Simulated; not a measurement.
# S4Li2Nb2, PBEsol: a self-consistent calculation at fixed positions

Program: an electronic-structure code (development build), plane waves with its own PAW datasets. The cell is strained, with displaced atoms. It was generated, and needn't be a real material.

## Input

Lengths are in Å, energies in eV and positions fractional. Keys for the starting density, mixing and convergence are left out.

```yaml
crystal:
  lattice:
    - [1.736638, 3.019424, 0.012032]
    - [-1.675183, 2.983942, 0.009681]
    - [0.009104, 0.048549, 13.418238]
  atoms:
    - { symbol: S, position: [0.269007, 0.374997, 0.119096] }
    - { symbol: S, position: [0.691302, 0.655685, 0.630061] }
    - { symbol: S, position: [0.367089, 0.326239, 0.381866] }
    - { symbol: S, position: [0.619563, 0.703202, 0.864515] }
    - { symbol: Li, position: [0.916287, 0.000136, 0.008877] }
    - { symbol: Li, position: [0.986033, 0.98165, 0.499474] }
    - { symbol: Nb, position: [0.008824, 0.046501, 0.245087] }
    - { symbol: Nb, position: [0.019211, 0.959909, 0.747058] }
kpoints:
  mp_grid: { grid: [6, 6, 2], shift: [0.5, 0.5, 0.5] }
magnetization:
  spin_polarized: false
scf:
  occupations: { method: fermi_dirac }
  lower_state_search: "off"
hamiltonian:
  pseudopotentials: { kind: paw }
  xc: pbesol
basis:
  ecutwfc: 420
```

## Result

- Free energy: -12946.3260 eV per cell, -1618.2907 eV per atom (its zero depends on the PAW datasets)
- Energy extrapolated to zero smearing: -12946.3138 eV per cell
- Valence electrons: 56
- k-points at the start of the run: 36
- Spin: not polarised

Electrons near each atom are the smooth valence density's integral over a sphere (radii in Å: S 1.32, Li 1.40, Nb 1.40). The spheres may overlap, only waves up to 11 Å⁻¹ are summed, and the values aren't ionic charges.

| Atom | Electrons |
|---|---|
| S 1 | 5.43 |
| S 2 | 5.45 |
| S 3 | 5.31 |
| S 4 | 5.44 |
| Li 5 | 2.80 |
| Li 6 | 2.78 |
| Nb 7 | 11.14 |
| Nb 8 | 11.37 |

Long-wave Fourier components of the smooth valence density, as the integral over the cell of the density times exp(-iG·r), in electrons:

| h k l | d, Å | Re | Im |
|---|---|---|---|
| 0 0 1 | 13.418 | -0.03 | 0.58 |
| 0 0 2 | 6.709 | -17.3 | -1.39 |
| 0 0 3 | 4.473 | -0.70 | -2.04 |
| 0 0 4 | 3.354 | 6.53 | 0.74 |
| 1 1 0 | 3.001 | 11.1 | -0.10 |
| 1 0 0 | 2.992 | 11.8 | -0.35 |
| 0 1 0 | 2.940 | 11.2 | 0.50 |
| 1 1 1 | 2.933 | 2.68 | 0.16 |
| 1 1 -1 | 2.924 | -3.43 | 0.05 |
| 1 0 1 | 2.924 | -5.14 | -1.00 |
| 1 0 -1 | 2.918 | 5.64 | 0.61 |
| 0 1 1 | 2.873 | -9.09 | 0.58 |
| 0 1 -1 | 2.870 | 9.29 | -0.23 |
| 1 1 2 | 2.747 | -8.52 | 3.38 |

This state isn't known to be the ground state.
